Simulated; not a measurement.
# Ir5Th, a composed functional: a self-consistent calculation at fixed positions

Program: an electronic-structure code (development build), plane waves with its own PAW datasets. The cell is a known structure type with other elements put in, at an estimated volume. It was generated, and needn't be a real material.

## Input

Lengths are in Å, energies in eV and positions fractional. Keys for the starting density, mixing and convergence are left out.

```yaml
crystal:
  lattice:
    - [5.203725, 0.0, 0.0]
    - [-2.601863, 4.506562, 0.0]
    - [0.0, 0.0, 4.263863]
  atoms:
    - { symbol: Ir, position: [0.3333, 0.6667, 0.0] }
    - { symbol: Ir, position: [0.6666, 0.3333, 0.0] }
    - { symbol: Th, position: [0.0, 0.0, 0.0] }
    - { symbol: Ir, position: [0.5, 0.0, 0.5] }
    - { symbol: Ir, position: [0.5, 0.5, 0.5] }
    - { symbol: Ir, position: [0.0, 0.5, 0.5] }
kpoints:
  mp_grid: { grid: [4, 4, 4], shift: [0.0, 0.0, 0.0] }
magnetization:
  spin_polarized: false
scf:
  occupations: { method: fermi_dirac }
  lower_state_search: "off"
hamiltonian:
  pseudopotentials: { kind: paw }
  xc: { exchange: r2scan, correlation: pbe }
basis:
  ecutwfc: 500
```

## Result

- Free energy: -72978.4777 eV per cell, -12163.0796 eV per atom (its zero depends on the PAW datasets)
- Energy extrapolated to zero smearing: -72978.3933 eV per cell
- Valence electrons: 97
- k-points at the start of the run: 21
- Spin: not polarised

Electrons near each atom are the smooth valence density's integral over a sphere (radii in Å: Ir 1.40, Th 1.40). The spheres may overlap, only waves up to 11 Å⁻¹ are summed, and the values aren't ionic charges.

| Atom | Electrons |
|---|---|
| Ir 1 | 16.40 |
| Ir 2 | 16.40 |
| Th 3 | 8.60 |
| Ir 4 | 16.40 |
| Ir 5 | 16.40 |
| Ir 6 | 16.40 |

Long-wave Fourier components of the smooth valence density, as its integral over the cell times exp(-iG·r), in electrons:

| h k l | d, Å | Re | Im |
|---|---|---|---|
| 0 1 0 | 4.507 | -19.5 | 0.00 |
| 1 0 0 | 4.507 | -19.5 | 0.00 |
| 1 -1 0 | 4.507 | -19.5 | 0.00 |
| 0 0 1 | 4.264 | -6.16 | 0.00 |
| 0 1 1 | 3.097 | 4.01 | 0.00 |
| 0 1 -1 | 3.097 | 4.01 | 0.00 |
| 1 0 1 | 3.097 | 4.00 | 0.00 |
| 1 0 -1 | 3.097 | 4.00 | 0.00 |
| 1 -1 1 | 3.097 | 4.00 | 0.00 |
| 1 -1 -1 | 3.097 | 4.00 | 0.00 |
| 1 1 0 | 2.602 | 11.0 | 0.01 |
| 1 -2 0 | 2.602 | 11.0 | 0.01 |
| 2 -1 0 | 2.602 | 11.0 | 0.01 |
| 0 2 0 | 2.253 | 15.5 | 0.00 |

This state isn't known to be the ground state.
